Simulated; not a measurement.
# Pd2La2Sn2, PBE: a self-consistent calculation at fixed positions

Program: an electronic-structure code (development build), plane waves with its own PAW datasets. The cell is a known structure type with other elements put in, then strained and with its atoms displaced. It was generated, and needn't be a real material.

## Input

Lengths are in Å, energies in eV and positions fractional. Keys for the starting density, mixing and convergence are left out.

```yaml
crystal:
  lattice:
    - [2.282185, 3.957053, -0.026964]
    - [-2.323505, 3.980909, -0.020315]
    - [-0.011411, -0.046844, 7.789837]
  atoms:
    - { symbol: Pd, position: [0.332041, 0.335682, 0.254975] }
    - { symbol: Pd, position: [0.67805, 0.658481, 0.757391] }
    - { symbol: La, position: [0.985134, 0.019667, 0.005991] }
    - { symbol: La, position: [0.993266, 0.000223, 0.500092] }
    - { symbol: Sn, position: [0.318585, 0.331976, 0.753873] }
    - { symbol: Sn, position: [0.664956, 0.673017, 0.246421] }
kpoints:
  mp_grid: { grid: [5, 5, 3], shift: [0.0, 0.0, 0.5] }
magnetization:
  spin_polarized: false
scf:
  occupations: { method: fermi_dirac }
  lower_state_search: "off"
hamiltonian:
  pseudopotentials: { kind: paw }
  xc: pbe
basis:
  ecutwfc: 420
```

## Result

- Free energy: -38499.1805 eV per cell, -6416.5301 eV per atom (its zero depends on the PAW datasets)
- Energy extrapolated to zero smearing: -38499.0909 eV per cell
- Valence electrons: 86
- k-points at the start of the run: 38
- Spin: not polarised

Electrons near each atom are the smooth valence density's integral over a sphere (radii in Å: Pd 1.40, La 1.40, Sn 1.40). The spheres may overlap, only waves up to 11 Å⁻¹ are summed, and the values aren't ionic charges.

| Atom | Electrons |
|---|---|
| Pd 1 | 17.41 |
| Pd 2 | 17.40 |
| La 3 | 8.24 |
| La 4 | 8.22 |
| Sn 5 | 12.49 |
| Sn 6 | 12.50 |

Long-wave Fourier components of the smooth valence density, as its integral over the cell times exp(-iG·r), in electrons:

| h k l | d, Å | Re | Im |
|---|---|---|---|
| 0 0 1 | 7.789 | 0.85 | -0.36 |
| 0 1 0 | 4.002 | -12.6 | -0.87 |
| 1 1 0 | 3.969 | -13.5 | -0.15 |
| 1 0 0 | 3.966 | -10.5 | 0.75 |
| 0 0 2 | 3.895 | -35.8 | 1.73 |
| 0 1 -1 | 3.564 | 5.54 | 1.08 |
| 0 1 1 | 3.554 | -6.27 | -0.63 |
| 1 1 -1 | 3.553 | -7.47 | -0.19 |
| 1 0 -1 | 3.546 | 6.41 | -0.27 |
| 1 0 1 | 3.522 | -6.95 | 2.54 |
| 1 1 1 | 3.519 | 6.75 | -2.28 |
| 1 1 -2 | 2.796 | 26.9 | 1.35 |
| 0 1 -2 | 2.796 | 25.5 | 0.87 |
| 1 0 -2 | 2.791 | 23.8 | 1.55 |

This state isn't known to be the ground state.
